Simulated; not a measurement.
# C5Li, a composed functional: a self-consistent calculation at fixed positions

Program: an electronic-structure code (development build), plane waves with its own PAW datasets. The cell is a known structure type with other elements put in, then strained and with its atoms displaced. It was generated, and needn't be a real material.

## Input

Lengths are in Å, energies in eV and positions fractional. Keys for the starting density, mixing and convergence are left out.

```yaml
crystal:
  lattice:
    - [4.049941, -0.061928, -0.107881]
    - [-2.078602, 3.650642, 0.118644]
    - [-0.088515, 0.061301, 3.187925]
  atoms:
    - { symbol: C, position: [0.333638, 0.662005, 0.012119] }
    - { symbol: C, position: [0.679959, 0.330354, 0.014092] }
    - { symbol: Li, position: [0.005933, 0.007991, 0.005442] }
    - { symbol: C, position: [0.522048, 0.047067, 0.448351] }
    - { symbol: C, position: [0.508853, 0.521945, 0.482837] }
    - { symbol: C, position: [0.03022, 0.521944, 0.456523] }
kpoints:
  mp_grid: { grid: [5, 5, 6], shift: [0.0, 0.5, 0.0] }
magnetization:
  spin_polarized: false
scf:
  occupations: { method: fermi_dirac }
  lower_state_search: "off"
hamiltonian:
  pseudopotentials: { kind: paw }
  xc: { exchange: pbe, correlation: pbe }
basis:
  ecutwfc: 420
```

## Result

- Free energy: -1441.4381 eV per cell, -240.2397 eV per atom (its zero depends on the PAW datasets)
- Energy extrapolated to zero smearing: -1441.4022 eV per cell
- Valence electrons: 23
- k-points at the start of the run: 76
- Spin: not polarised

Electrons near each atom are the smooth valence density's integral over a sphere (radii in Å: C 1.06, Li 1.40). The spheres may overlap, only waves up to 11 Å⁻¹ are summed, and the values aren't ionic charges.

| Atom | Electrons |
|---|---|
| C 1 | 3.58 |
| C 2 | 3.62 |
| Li 3 | 3.02 |
| C 4 | 3.60 |
| C 5 | 3.53 |
| C 6 | 3.62 |

Long-wave Fourier components of the smooth valence density, as its integral over the cell times exp(-iG·r), in electrons:

| h k l | d, Å | Re | Im |
|---|---|---|---|
| 0 1 0 | 3.617 | -3.33 | -0.15 |
| 1 -1 0 | 3.574 | -3.37 | 0.13 |
| 1 0 0 | 3.488 | -3.01 | 0.08 |
| 0 0 1 | 3.183 | -0.23 | -2.02 |
| 1 -1 -1 | 2.458 | 1.44 | -0.68 |
| 0 1 1 | 2.433 | 1.54 | 0.05 |
| 1 0 -1 | 2.386 | 1.65 | -0.29 |
| 0 1 -1 | 2.348 | 1.69 | -0.27 |
| 1 0 1 | 2.318 | 1.64 | 0.27 |
| 1 -1 1 | 2.304 | 1.27 | 0.92 |
| 1 -2 0 | 2.098 | 2.81 | -0.84 |
| 1 1 0 | 2.045 | 2.68 | 0.47 |
| 2 -1 0 | 2.022 | 2.55 | -0.02 |
| 0 2 0 | 1.808 | 2.84 | -1.17 |

This state isn't known to be the ground state.
